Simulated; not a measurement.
# Co4P4, PBE with spin-orbit coupling: a self-consistent calculation at fixed positions

Program: an electronic-structure code (development build), plane waves with its own PAW datasets. The cell is a known structure type with other elements put in, at an estimated volume. It was generated, and needn't be a real material.

## Input

Lengths are in Å, energies in eV and positions fractional. Keys for the starting density, mixing and convergence are left out.

```yaml
crystal:
  lattice:
    - [5.09169913, 0.0, 0.0]
    - [0.0, 3.24634497, 0.0]
    - [0.0, 0.0, 5.68684564]
  atoms:
    - { symbol: Co, position: [0.0015, 0.25, 0.2007], spin: 3, spin_axis: [0.0, 0.0, 1.0] }
    - { symbol: Co, position: [0.4985, 0.75, 0.7007], spin: 3, spin_axis: [0.0, 0.0, 1.0] }
    - { symbol: Co, position: [0.5015, 0.25, 0.2993], spin: 3, spin_axis: [0.0, 0.0, 1.0] }
    - { symbol: Co, position: [0.9985, 0.75, 0.7993], spin: 3, spin_axis: [0.0, 0.0, 1.0] }
    - { symbol: P, position: [0.1926, 0.25, 0.5775] }
    - { symbol: P, position: [0.3074, 0.75, 0.0775] }
    - { symbol: P, position: [0.6926, 0.25, 0.9225] }
    - { symbol: P, position: [0.8074, 0.75, 0.4225] }
kpoints:
  mp_grid: { grid: [4, 6, 3], shift: [0.0, 0.0, 0.5] }
magnetization:
  noncollinear: true
  spin_orbit: true
scf:
  occupations: { method: fermi_dirac }
hamiltonian:
  pseudopotentials: { kind: paw_fr }
  xc: pbe
basis:
  ecutwfc: 420
```

## Result

- Free energy: -23533.1342 eV per cell, -2941.6418 eV per atom (its zero depends on the PAW datasets)
- Energy extrapolated to zero smearing: -23533.0566 eV per cell
- Valence electrons: 88
- k-points at the start of the run: 24
- Spin: spinor wavefunctions, with every site's spin moment under 0.01 μB

Electrons near each atom are the smooth valence density's integral over a sphere (radii in Å: Co 1.39, P 1.39). The spheres may overlap, only waves up to 11 Å⁻¹ are summed, and the values aren't ionic charges.

| Atom | Electrons |
|---|---|
| Co 1 | 17.43 |
| Co 2 | 17.43 |
| Co 3 | 17.43 |
| Co 4 | 17.43 |
| P 5 | 4.99 |
| P 6 | 4.99 |
| P 7 | 4.99 |
| P 8 | 4.99 |

Long-wave Fourier components of the smooth valence density, as its integral over the cell times exp(-iG·r), in electrons:

| h k l | d, Å | Re | Im |
|---|---|---|---|
| 1 0 1 | 3.793 | 13.8 | 0.00 |
| 1 0 -1 | 3.793 | 13.8 | 0.00 |
| 0 0 2 | 2.843 | -36.6 | 0.00 |
| 0 1 1 | 2.819 | -43.7 | 0.00 |
| 0 1 -1 | 2.819 | 43.7 | 0.00 |
| 2 0 0 | 2.546 | 42.6 | 0.00 |
| 1 0 2 | 2.482 | -3.37 | 0.00 |
| 1 0 -2 | 2.482 | 3.37 | 0.00 |
| 1 1 1 | 2.466 | 3.18 | 0.00 |
| 1 1 -1 | 2.466 | 3.18 | 0.00 |
| 1 -1 1 | 2.466 | -3.18 | 0.00 |
| 1 -1 -1 | 2.466 | -3.18 | 0.00 |
| 2 0 1 | 2.324 | 0.29 | 0.00 |
| 2 0 -1 | 2.324 | -0.29 | 0.00 |

This state isn't known to be the ground state.
